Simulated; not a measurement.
# O4Zr12, PBE: a self-consistent calculation at fixed positions

Program: an electronic-structure code (development build), plane waves with its own PAW datasets. The cell is disordered. It was generated, and needn't be a real material.

## Input

Lengths are in Å, energies in eV and positions fractional. Keys for the starting density, mixing and convergence are left out.

```yaml
crystal:
  lattice:
    - [7.74504, -1.101889, 0.102307]
    - [0.406498, 6.410473, 0.990088]
    - [-0.834365, 0.048045, 6.180661]
  atoms:
    - { symbol: O, position: [0.103031, 0.56029, 0.227489] }
    - { symbol: O, position: [0.918844, 0.39337, 0.538937] }
    - { symbol: O, position: [0.909907, 0.572783, 0.314733] }
    - { symbol: O, position: [0.294998, 0.5274, 0.784515] }
    - { symbol: Zr, position: [0.84233, 0.083135, 0.748664] }
    - { symbol: Zr, position: [0.200468, 0.214227, 0.645915] }
    - { symbol: Zr, position: [0.332003, 0.83888, 0.956265] }
    - { symbol: Zr, position: [0.200236, 0.145267, 0.189586] }
    - { symbol: Zr, position: [0.840694, 0.216846, 0.241353] }
    - { symbol: Zr, position: [0.687353, 0.659138, 0.720971] }
    - { symbol: Zr, position: [0.036191, 0.81776, 0.527361] }
    - { symbol: Zr, position: [0.015885, 0.468231, 0.885687] }
    - { symbol: Zr, position: [0.542546, 0.245588, 0.898731] }
    - { symbol: Zr, position: [0.368018, 0.598332, 0.429791] }
    - { symbol: Zr, position: [0.687971, 0.793774, 0.201651] }
    - { symbol: Zr, position: [0.493647, 0.022223, 0.514581] }
kpoints:
  mp_grid: { grid: [3, 3, 3], shift: [0.0, 0.5, 0.5] }
magnetization:
  spin_polarized: false
scf:
  occupations: { method: fermi_dirac }
  lower_state_search: "off"
hamiltonian:
  pseudopotentials: { kind: paw }
  xc: pbe
basis:
  ecutwfc: 420
```

## Result

- Free energy: -52469.2811 eV per cell, -3279.3301 eV per atom (its zero depends on the PAW datasets)
- Energy extrapolated to zero smearing: -52469.0138 eV per cell
- Valence electrons: 168
- k-points at the start of the run: 14
- Spin: not polarised

Electrons near each atom are the smooth valence density's integral over a sphere (radii in Å: O 0.95, Zr 1.40). The spheres may overlap, only waves up to 11 Å⁻¹ are summed, and the values aren't ionic charges.

| Atom | Electrons |
|---|---|
| O 1 | 5.54 |
| O 2 | 5.62 |
| O 3 | 5.61 |
| O 4 | 5.59 |
| Zr 5 | 10.21 |
| Zr 6 | 10.30 |
| Zr 7 | 10.06 |
| Zr 8 | 10.15 |
| Zr 9 | 10.10 |
| Zr 10 | 10.20 |
| Zr 11 | 10.13 |
| Zr 12 | 10.25 |
| Zr 13 | 10.15 |
| Zr 14 | 10.08 |
| Zr 15 | 10.04 |
| Zr 16 | 10.18 |

Long-wave Fourier components of the smooth valence density, as its integral over the cell times exp(-iG·r), in electrons:

| h k l | d, Å | Re | Im |
|---|---|---|---|
| 1 0 0 | 7.754 | 10.3 | -3.94 |
| 0 1 0 | 6.415 | -1.59 | -2.47 |
| 0 0 1 | 6.128 | -9.93 | 8.70 |
| 1 0 -1 | 5.090 | -6.72 | 6.59 |
| 1 -1 0 | 5.090 | -11.2 | 12.3 |
| 1 1 0 | 4.808 | -15.2 | -5.85 |
| 0 1 1 | 4.785 | 5.12 | -7.62 |
| 1 0 1 | 4.568 | -3.95 | -6.09 |
| 1 -1 -1 | 4.331 | -8.16 | -4.35 |
| 0 1 -1 | 4.146 | -6.80 | -4.78 |
| 2 0 0 | 3.877 | -3.50 | 6.84 |
| 1 1 1 | 3.854 | -4.90 | 1.89 |
| 1 1 -1 | 3.714 | 6.05 | -6.06 |
| 1 -1 1 | 3.600 | -5.33 | 4.39 |

This state isn't known to be the ground state.
